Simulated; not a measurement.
# Na2Yb2Se4, PBE +U: a self-consistent calculation at fixed positions

Program: an electronic-structure code (development build), plane waves with its own PAW datasets. The cell is strained, with displaced atoms. It was generated, and needn't be a real material.

## Input

Lengths are in Å, energies in eV and positions fractional. Keys for the starting density, mixing and convergence are left out.

```yaml
crystal:
  lattice:
    - [6.15387, 3.505287, -0.086835]
    - [-2.076916, 3.549671, 0.056419]
    - [1.92904, 1.209042, 6.593965]
  atoms:
    - { symbol: Na, position: [0.000647, 0.008187, 0.994594] }
    - { symbol: Na, position: [0.492198, 0.516977, 0.997855] }
    - { symbol: Yb, position: [0.997187, 0.48466, 0.491469] }
    - { symbol: Yb, position: [0.508569, 0.989826, 0.497689] }
    - { symbol: Se, position: [0.256985, 0.498259, 0.730464] }
    - { symbol: Se, position: [0.759045, 0.009402, 0.725629] }
    - { symbol: Se, position: [0.245446, 0.005616, 0.273468] }
    - { symbol: Se, position: [0.747691, 0.493433, 0.26768] }
kpoints:
  mp_grid: { grid: [3, 5, 3], shift: [0.0, 0.0, 0.0] }
magnetization:
  spin_polarized: true
scf:
  occupations: { method: fermi_dirac }
hamiltonian:
  pseudopotentials: { kind: paw }
  xc: pbe
  hubbard:
    projectors: all-electron-ortho-atomic
    sites: [{ species: Yb, l: f, u_eff: 5.48 }]
basis:
  ecutwfc: 420
```

## Result

- Free energy: -52449.0645 eV per cell, -6556.1331 eV per atom (its zero depends on the PAW datasets)
- Energy extrapolated to zero smearing: -52449.0042 eV per cell
- Valence electrons: 130
- k-points at the start of the run: 23
- Spin: collinear
- Total spin moment of the cell: about 0.0 μB

Electrons near each atom are the smooth valence density's integral over a sphere (radii in Å: Na 1.40, Yb 1.40, Se 1.40). The spheres may overlap, only waves up to 11 Å⁻¹ are summed, and the values aren't ionic charges. The spin moments are the program's own, from other spheres that don't overlap.

| Atom | Electrons | Spin moment, μB |
|---|---|---|
| Na 1 | 8.28 | 0.00 |
| Na 2 | 8.28 | 0.00 |
| Yb 3 | 21.98 | -0.68 |
| Yb 4 | 21.97 | 0.67 |
| Se 5 | 15.12 | 0.01 |
| Se 6 | 15.16 | -0.01 |
| Se 7 | 15.14 | -0.01 |
| Se 8 | 15.17 | 0.01 |

Long-wave Fourier components of the smooth valence density, as its integral over the cell times exp(-iG·r), in electrons:

| h k l | d, Å | Re | Im |
|---|---|---|---|
| 1 0 0 | 6.722 | 0.44 | 1.10 |
| 0 0 1 | 6.619 | -34.7 | -1.11 |
| 1 0 1 | 5.698 | 0.11 | -2.53 |
| 1 0 -1 | 4.113 | -0.23 | -1.08 |
| 0 1 0 | 4.111 | 0.07 | -2.12 |
| 1 -1 0 | 3.539 | -20.3 | 4.94 |
| 0 1 1 | 3.537 | -1.00 | 2.05 |
| 1 1 0 | 3.476 | -18.8 | -3.07 |
| 2 0 1 | 3.470 | -18.2 | 0.97 |
| 0 1 -1 | 3.449 | -0.68 | 0.38 |
| 1 0 2 | 3.428 | 1.11 | 2.51 |
| 2 0 0 | 3.361 | 1.68 | 0.73 |
| 1 1 1 | 3.345 | 1.66 | 3.84 |
| 1 -1 1 | 3.323 | 1.84 | -0.51 |

This state isn't known to be the ground state.
